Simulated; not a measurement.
# Ba4Mg8Rh6As4Yb, PBEsol: a self-consistent calculation at fixed positions

Program: an electronic-structure code (development build), plane waves with its own PAW datasets. The cell is a stack of two films. It was generated, and needn't be a real material.

## Input

Lengths are in Å, energies in eV and positions fractional. Keys for the starting density, mixing and convergence are left out.

```yaml
crystal:
  lattice:
    - [7.061655, 0.007252, 0.00942]
    - [3.537108, 6.134058, 0.006239]
    - [0.01958, 0.00367, 14.670414]
  atoms:
    - { symbol: Ba, position: [0.616974, 0.45896, 0.273821] }
    - { symbol: Ba, position: [0.95762, 0.780176, 0.609959] }
    - { symbol: Ba, position: [0.615414, 0.463574, 0.536778] }
    - { symbol: Ba, position: [0.942489, 0.793005, 0.19553] }
    - { symbol: Mg, position: [0.10959, 0.446072, 0.405353] }
    - { symbol: Mg, position: [0.96284, 0.279604, 0.061622] }
    - { symbol: Mg, position: [0.129343, 0.961361, 0.406646] }
    - { symbol: Mg, position: [0.438722, 0.800115, 0.067002] }
    - { symbol: Mg, position: [0.617632, 0.960413, 0.407278] }
    - { symbol: Mg, position: [0.440848, 0.306694, 0.065739] }
    - { symbol: Mg, position: [0.287646, 0.124882, 0.234393] }
    - { symbol: Mg, position: [0.278048, 0.128221, 0.573916] }
    - { symbol: Rh, position: [0.476022, 0.545352, 0.757679] }
    - { symbol: Rh, position: [0.883114, 0.548681, 0.764531] }
    - { symbol: Rh, position: [0.89365, 0.147351, 0.763016] }
    - { symbol: As, position: [0.705278, 0.940655, 0.757622] }
    - { symbol: As, position: [0.276314, 0.934141, 0.757281] }
    - { symbol: As, position: [0.271688, 0.361844, 0.757094] }
    - { symbol: As, position: [0.759641, 0.412802, 0.899967] }
    - { symbol: Yb, position: [0.072442, 0.759708, 0.903606] }
    - { symbol: Rh, position: [0.147745, 0.208418, 0.900933] }
    - { symbol: Rh, position: [0.545644, 0.211639, 0.9039] }
    - { symbol: Rh, position: [0.547092, 0.808181, 0.901366] }
kpoints:
  mp_grid: { grid: [3, 3, 2], shift: [0.5, 0.5, 0.5] }
magnetization:
  spin_polarized: false
scf:
  occupations: { method: fermi_dirac }
  lower_state_search: "off"
hamiltonian:
  pseudopotentials: { kind: paw }
  xc: pbesol
basis:
  ecutwfc: 420
```

## Result

- Free energy: -109711.3189 eV per cell, -4770.0573 eV per atom (its zero depends on the PAW datasets)
- Energy extrapolated to zero smearing: -109710.9654 eV per cell
- Valence electrons: 306
- k-points at the start of the run: 9
- Spin: not polarised

Electrons near each atom are the smooth valence density's integral over a sphere (radii in Å: Ba 1.40, Mg 1.40, Rh 1.40, As 1.40, Yb 1.40). The spheres may overlap, only waves up to 11 Å⁻¹ are summed, and the values aren't ionic charges.

| Atom | Electrons |
|---|---|
| Ba 1 | 7.35 |
| Ba 2 | 7.50 |
| Ba 3 | 7.33 |
| Ba 4 | 7.33 |
| Mg 5 | 8.79 |
| Mg 6 | 8.89 |
| Mg 7 | 8.79 |
| Mg 8 | 8.87 |
| Mg 9 | 8.78 |
| Mg 10 | 8.90 |
| Mg 11 | 8.81 |
| Mg 12 | 8.75 |
| Rh 13 | 16.30 |
| Rh 14 | 16.40 |
| Rh 15 | 16.37 |
| As 16 | 14.29 |
| As 17 | 14.24 |
| As 18 | 14.20 |
| As 19 | 14.40 |
| Yb 20 | 21.92 |
| Rh 21 | 16.25 |
| Rh 22 | 16.15 |
| Rh 23 | 16.20 |

Long-wave Fourier components of the smooth valence density, as its integral over the cell times exp(-iG·r), in electrons:

| h k l | d, Å | Re | Im |
|---|---|---|---|
| 0 0 1 | 14.670 | 57.8 | 101 |
| 0 0 2 | 7.335 | -39.2 | 71.0 |
| 0 1 0 | 6.130 | 7.62 | -13.2 |
| 1 1 0 | 6.125 | -10.2 | -14.7 |
| 1 0 0 | 6.114 | -1.58 | -9.74 |
| 0 1 1 | 5.657 | -6.59 | -11.6 |
| 1 1 1 | 5.657 | 7.37 | -1.87 |
| 0 1 -1 | 5.655 | -3.26 | -0.71 |
| 1 0 1 | 5.647 | -16.4 | 7.12 |
| 1 1 -1 | 5.647 | 5.13 | -12.8 |
| 1 0 -1 | 5.639 | 1.76 | -0.46 |
| 0 0 3 | 4.890 | -29.4 | -20.3 |
| 1 1 2 | 4.707 | -1.85 | -4.61 |
| 0 1 2 | 4.705 | 1.26 | -0.12 |

This state isn't known to be the ground state.
